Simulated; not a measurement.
# Si2LuRh2, PBEsol: a self-consistent calculation at fixed positions

Program: an electronic-structure code (development build), plane waves with its own PAW datasets. The cell is a known structure type with other elements put in, then strained and with its atoms displaced. It was generated, and needn't be a real material.

## Input

Lengths are in Å, energies in eV and positions fractional. Keys for the starting density, mixing and convergence are left out.

```yaml
crystal:
  lattice:
    - [0.027695, 4.036469, -0.039307]
    - [3.97867, 0.027695, -0.024368]
    - [2.032752, 2.079779, -4.983734]
  atoms:
    - { symbol: Si, position: [0.398781, 0.36969, 0.258115] }
    - { symbol: Si, position: [0.642062, 0.623187, 0.73265] }
    - { symbol: Lu, position: [0.995026, 0.028783, 0.988204] }
    - { symbol: Rh, position: [0.754969, 0.240587, 0.50425] }
    - { symbol: Rh, position: [0.239487, 0.767596, 0.506657] }
kpoints:
  mp_grid: { grid: [5, 5, 4], shift: [0.0, 0.5, 0.0] }
magnetization:
  spin_polarized: false
scf:
  occupations: { method: fermi_dirac }
  lower_state_search: "off"
hamiltonian:
  pseudopotentials: { kind: paw }
  xc: pbesol
basis:
  ecutwfc: 420
```

## Result

- Free energy: -28537.1150 eV per cell, -5707.4230 eV per atom (its zero depends on the PAW datasets)
- Energy extrapolated to zero smearing: -28537.0734 eV per cell
- Valence electrons: 67
- k-points at the start of the run: 51
- Spin: not polarised

Electrons near each atom are the smooth valence density's integral over a sphere (radii in Å: Si 1.40, Lu 1.40, Rh 1.40). The spheres may overlap, only waves up to 11 Å⁻¹ are summed, and the values aren't ionic charges.

| Atom | Electrons |
|---|---|
| Si 1 | 3.99 |
| Si 2 | 4.18 |
| Lu 3 | 22.83 |
| Rh 4 | 16.77 |
| Rh 5 | 16.77 |

Long-wave Fourier components of the smooth valence density, as its integral over the cell times exp(-iG·r), in electrons:

| h k l | d, Å | Re | Im |
|---|---|---|---|
| 0 0 1 | 4.951 | -7.58 | 2.55 |
| 1 0 1 | 3.763 | 15.9 | 2.28 |
| 1 0 0 | 3.712 | 17.8 | 0.96 |
| 0 1 1 | 3.707 | 14.4 | -2.04 |
| 0 1 0 | 3.676 | 18.4 | -3.55 |
| 1 1 1 | 2.853 | -2.09 | -0.53 |
| 1 -1 0 | 2.814 | -2.25 | 2.30 |
| 1 0 2 | 2.579 | 17.0 | 2.67 |
| 0 1 2 | 2.555 | 18.2 | -0.59 |
| 1 0 -1 | 2.531 | 15.2 | -0.86 |
| 0 1 -1 | 2.525 | 14.3 | -3.89 |
| 1 1 2 | 2.496 | 32.8 | -1.37 |
| 0 0 2 | 2.475 | 31.4 | 0.95 |
| 1 -1 1 | 2.452 | 31.6 | 4.42 |

This state isn't known to be the ground state.
